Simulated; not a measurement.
# Ga2Os2La2, r2SCAN: a self-consistent calculation at fixed positions

Program: an electronic-structure code (development build), plane waves with its own PAW datasets. The cell is a known structure type with other elements put in, at an estimated volume. It was generated, and needn't be a real material.

## Input

Lengths are in Å, energies in eV and positions fractional. Keys for the starting density, mixing and convergence are left out.

```yaml
crystal:
  lattice:
    - [4.6872058, 0.0, 0.0]
    - [-2.34360239, 4.05924344, 0.0]
    - [0.0, 0.0, 7.61516554]
  atoms:
    - { symbol: Ga, position: [0.3333, 0.6667, 0.059] }
    - { symbol: Ga, position: [0.6666, 0.3333, 0.559] }
    - { symbol: Os, position: [0.3333, 0.6667, 0.444] }
    - { symbol: Os, position: [0.6666, 0.3333, 0.944] }
    - { symbol: La, position: [0.0, 0.0, 0.247] }
    - { symbol: La, position: [0.0, 0.0, 0.747] }
kpoints:
  mp_grid: { grid: [5, 5, 3], shift: [0.0, 0.0, 0.0] }
magnetization:
  spin_polarized: false
scf:
  occupations: { method: fermi_dirac }
  lower_state_search: "off"
hamiltonian:
  pseudopotentials: { kind: paw }
  xc: r2scan
basis:
  ecutwfc: 500
```

## Result

- Free energy: -42905.1051 eV per cell, -7150.8509 eV per atom (its zero depends on the PAW datasets)
- Energy extrapolated to zero smearing: -42905.0315 eV per cell
- Valence electrons: 80
- k-points at the start of the run: 24
- Spin: not polarised

Electrons near each atom are the smooth valence density's integral over a sphere (radii in Å: Ga 1.40, Os 1.40, La 1.40). The spheres may overlap, only waves up to 11 Å⁻¹ are summed, and the values aren't ionic charges.

| Atom | Electrons |
|---|---|
| Ga 1 | 12.01 |
| Ga 2 | 12.01 |
| Os 3 | 14.65 |
| Os 4 | 14.65 |
| La 5 | 8.25 |
| La 6 | 8.25 |

Long-wave Fourier components of the smooth valence density, as its integral over the cell times exp(-iG·r), in electrons:

| h k l | d, Å | Re | Im |
|---|---|---|---|
| 0 1 0 | 4.059 | -10.1 | 0.00 |
| 1 0 0 | 4.059 | -10.1 | -0.01 |
| 1 -1 0 | 4.059 | -10.1 | -0.01 |
| 0 0 2 | 3.808 | 20.9 | 0.42 |
| 0 1 1 | 3.582 | 12.7 | -1.38 |
| 0 1 -1 | 3.582 | -12.7 | -1.38 |
| 1 0 1 | 3.582 | -12.7 | 1.37 |
| 1 0 -1 | 3.582 | 12.7 | 1.38 |
| 1 -1 1 | 3.582 | 12.7 | -1.37 |
| 1 -1 -1 | 3.582 | -12.7 | -1.38 |
| 0 1 2 | 2.777 | -19.6 | 0.17 |
| 0 1 -2 | 2.777 | -19.6 | -0.17 |
| 1 0 2 | 2.777 | -19.6 | 0.16 |
| 1 0 -2 | 2.777 | -19.6 | -0.17 |

This state isn't known to be the ground state.
